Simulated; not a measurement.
# EuCuGa3, r2SCAN: a self-consistent calculation at fixed positions

Program: an electronic-structure code (development build), plane waves with its own PAW datasets. The cell is strained, with displaced atoms. It was generated, and needn't be a real material.

## Input

Lengths are in Å, energies in eV and positions fractional. Keys for the starting density, mixing and convergence are left out.

```yaml
crystal:
  lattice:
    - [-0.011423, 4.24832, -0.10773]
    - [4.202767, -0.011423, -0.096873]
    - [2.217247, 2.25365, -5.436917]
  atoms:
    - { symbol: Eu, position: [0.197408, 0.143615, 0.705753] }
    - { symbol: Cu, position: [0.43804, 0.461857, 0.034647] }
    - { symbol: Ga, position: [0.899986, 0.458335, 0.16884] }
    - { symbol: Ga, position: [0.337359, 0.848343, 0.257799] }
    - { symbol: Ga, position: [0.779901, 0.795708, 0.418402] }
kpoints:
  mp_grid: { grid: [5, 5, 4], shift: [0.0, 0.0, 0.5] }
magnetization:
  spin_polarized: true
scf:
  occupations: { method: gaussian, width: 0.1506 }
hamiltonian:
  pseudopotentials: { kind: paw }
  xc: r2scan
basis:
  ecutwfc: 500
```

## Result

- Free energy: -26782.6708 eV per cell, -5356.5342 eV per atom (its zero depends on the PAW datasets)
- Energy extrapolated to zero smearing: -26782.6584 eV per cell
- Valence electrons: 75
- k-points at the start of the run: 50
- Spin: collinear
- Total spin moment of the cell: about 7.0 μB

Electrons near each atom are the smooth valence density's integral over a sphere (radii in Å: Eu 1.40, Cu 1.40, Ga 1.40). The spheres may overlap, only waves up to 11 Å⁻¹ are summed, and the values aren't ionic charges. The spin moments are the program's own, from other spheres that don't overlap.

| Atom | Electrons | Spin moment, μB |
|---|---|---|
| Eu 1 | 14.81 | 6.77 |
| Cu 2 | 18.91 | -0.01 |
| Ga 3 | 12.53 | -0.01 |
| Ga 4 | 12.51 | 0.00 |
| Ga 5 | 12.50 | -0.01 |

Long-wave Fourier components of the smooth valence density, as its integral over the cell times exp(-iG·r), in electrons:

| h k l | d, Å | Re | Im |
|---|---|---|---|
| 0 0 1 | 5.325 | 8.23 | -17.4 |
| 1 0 1 | 4.013 | -1.97 | -4.33 |
| 0 1 1 | 3.970 | -6.05 | 0.14 |
| 1 0 0 | 3.875 | -6.22 | -9.87 |
| 0 1 0 | 3.847 | -9.46 | 2.64 |
| 1 -1 0 | 2.996 | 15.0 | -4.04 |
| 1 1 1 | 2.974 | 14.1 | 1.75 |
| 1 0 2 | 2.794 | -21.7 | 10.5 |
| 0 1 2 | 2.775 | -31.4 | 14.1 |
| 1 1 2 | 2.676 | 0.98 | 23.1 |
| 0 0 2 | 2.663 | -3.27 | -9.49 |
| 1 0 -1 | 2.657 | -18.9 | -10.4 |
| 0 1 -1 | 2.652 | -35.5 | -18.9 |
| 1 -1 1 | 2.614 | 0.56 | 16.5 |

This state isn't known to be the ground state.
